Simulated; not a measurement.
# AgAsTe2, r2SCAN: a self-consistent calculation at fixed positions

Program: an electronic-structure code (development build), plane waves with its own PAW datasets. The cell is a known structure type with other elements put in, at an estimated volume. It was generated, and needn't be a real material.

## Input

Lengths are in Å, energies in eV and positions fractional. Keys for the starting density, mixing and convergence are left out.

```yaml
crystal:
  lattice:
    - [4.086402, 0.0, 0.0]
    - [-2.043201, 3.538929, 0.0]
    - [-2.043201, 1.179639, 7.08936]
  atoms:
    - { symbol: Ag, position: [0.5, 0.5, 0.5] }
    - { symbol: As, position: [0.0, 0.0, 0.0] }
    - { symbol: Te, position: [0.26, 0.74, 0.78] }
    - { symbol: Te, position: [0.74, 0.26, 0.22] }
kpoints:
  mp_grid: { grid: [5, 5, 3], shift: [0.5, 0.5, 0.5] }
magnetization:
  spin_polarized: false
scf:
  occupations: { method: fermi_dirac }
  lower_state_search: "off"
hamiltonian:
  pseudopotentials: { kind: paw }
  xc: r2scan
basis:
  ecutwfc: 500
```

## Result

- Free energy: -26458.0106 eV per cell, -6614.5026 eV per atom (its zero depends on the PAW datasets)
- Energy extrapolated to zero smearing: -26457.9980 eV per cell
- Valence electrons: 66
- k-points at the start of the run: 24
- Spin: not polarised

Electrons near each atom are the smooth valence density's integral over a sphere (radii in Å: Ag 1.40, As 1.40, Te 1.40). The spheres may overlap, only waves up to 11 Å⁻¹ are summed, and the values aren't ionic charges.

| Atom | Electrons |
|---|---|
| Ag 1 | 17.90 |
| As 2 | 13.89 |
| Te 3 | 14.10 |
| Te 4 | 14.10 |

Long-wave Fourier components of the smooth valence density, as the integral over the cell of the density times exp(-iG·r), in electrons:

| h k l | d, Å | Re | Im |
|---|---|---|---|
| 0 0 1 | 7.089 | 1.57 | 0.00 |
| 0 0 2 | 3.545 | 5.17 | 0.00 |
| 0 1 0 | 3.491 | -4.32 | 0.00 |
| 1 0 0 | 3.491 | -4.32 | 0.00 |
| 1 -1 -1 | 3.491 | -4.34 | 0.00 |
| 0 1 1 | 3.358 | 3.92 | 0.00 |
| 1 0 -1 | 3.358 | 3.92 | 0.00 |
| 1 -1 0 | 3.358 | 3.91 | 0.00 |
| 0 1 -1 | 2.946 | 40.2 | 0.00 |
| 1 0 1 | 2.946 | 40.2 | 0.00 |
| 1 -1 -2 | 2.946 | 40.2 | 0.00 |
| 0 1 2 | 2.720 | -7.69 | 0.00 |
| 1 0 -2 | 2.720 | -7.69 | 0.00 |
| 1 -1 1 | 2.720 | -7.69 | 0.00 |

This state isn't known to be the ground state.
